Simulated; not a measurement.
# S2CuCr, a composed functional: a self-consistent calculation at fixed positions

Program: an electronic-structure code (development build), plane waves with its own PAW datasets. The cell is a slab in vacuum. It was generated, and needn't be a real material.

## Input

Lengths are in Å, energies in eV and positions fractional. Keys for the starting density, mixing and convergence are left out.

```yaml
crystal:
  lattice:
    - [3.50937, 0.0, 0.0]
    - [0.098405, 7.553596, 0.0]
    - [0.0, 0.0, 18.05828102]
  atoms:
    - { symbol: S, position: [0.355872, 0.136034, 0.47069818] }
    - { symbol: S, position: [0.334323, 0.690548, 0.48695313] }
    - { symbol: Cu, position: [0.350878, 0.380828, 0.52930182] }
    - { symbol: Cr, position: [0.846542, 0.935511, 0.48458614] }
kpoints:
  mp_grid: { grid: [5, 3, 1], shift: [0.5, 0.5, 0.0] }
magnetization:
  spin_polarized: false
scf:
  occupations: { method: fermi_dirac }
  lower_state_search: "off"
hamiltonian:
  pseudopotentials: { kind: paw }
  xc: { exchange: r2scan, correlation: pbe }
efield:
  axis: 3
  dipole_correction: true
  amplitude: -0.177
basis:
  ecutwfc: 500
```

## Result

- Free energy: -11821.9911 eV per cell, -2955.4978 eV per atom (its zero depends on the PAW datasets)
- Energy extrapolated to zero smearing: -11821.9233 eV per cell
- Valence electrons: 45
- k-points at the start of the run: 8
- Spin: not polarised

Electrons near each atom are the smooth valence density's integral over a sphere (radii in Å: S 1.32, Cu 1.40, Cr 1.40). The spheres may overlap, only waves up to 11 Å⁻¹ are summed, and the values aren't ionic charges.

| Atom | Electrons |
|---|---|
| S 1 | 5.49 |
| S 2 | 5.22 |
| Cu 3 | 18.30 |
| Cr 4 | 12.97 |

Long-wave Fourier components of the smooth valence density, as the integral over the cell of the density times exp(-iG·r), in electrons:

| h k l | d, Å | Re | Im |
|---|---|---|---|
| 0 0 1 | 18.058 | -43.9 | 0.53 |
| 0 0 2 | 9.029 | 40.6 | -1.15 |
| 0 1 0 | 7.554 | 0.15 | -6.18 |
| 0 1 1 | 6.968 | 2.15 | 2.02 |
| 0 1 -1 | 6.968 | -2.52 | 9.86 |
| 0 0 3 | 6.019 | -35.8 | 1.91 |
| 0 1 2 | 5.794 | -4.24 | 2.22 |
| 0 1 -2 | 5.794 | 4.83 | -12.8 |
| 0 1 3 | 4.707 | 5.95 | -6.20 |
| 0 1 -3 | 4.707 | -7.01 | 14.8 |
| 0 0 4 | 4.515 | 30.0 | -2.78 |
| 0 1 4 | 3.875 | -7.15 | 9.63 |
| 0 1 -4 | 3.875 | 8.99 | -15.7 |
| 0 2 0 | 3.777 | 5.15 | 17.2 |

This state isn't known to be the ground state. Spin polarisation was switched off, and a magnetic state may lie much lower.
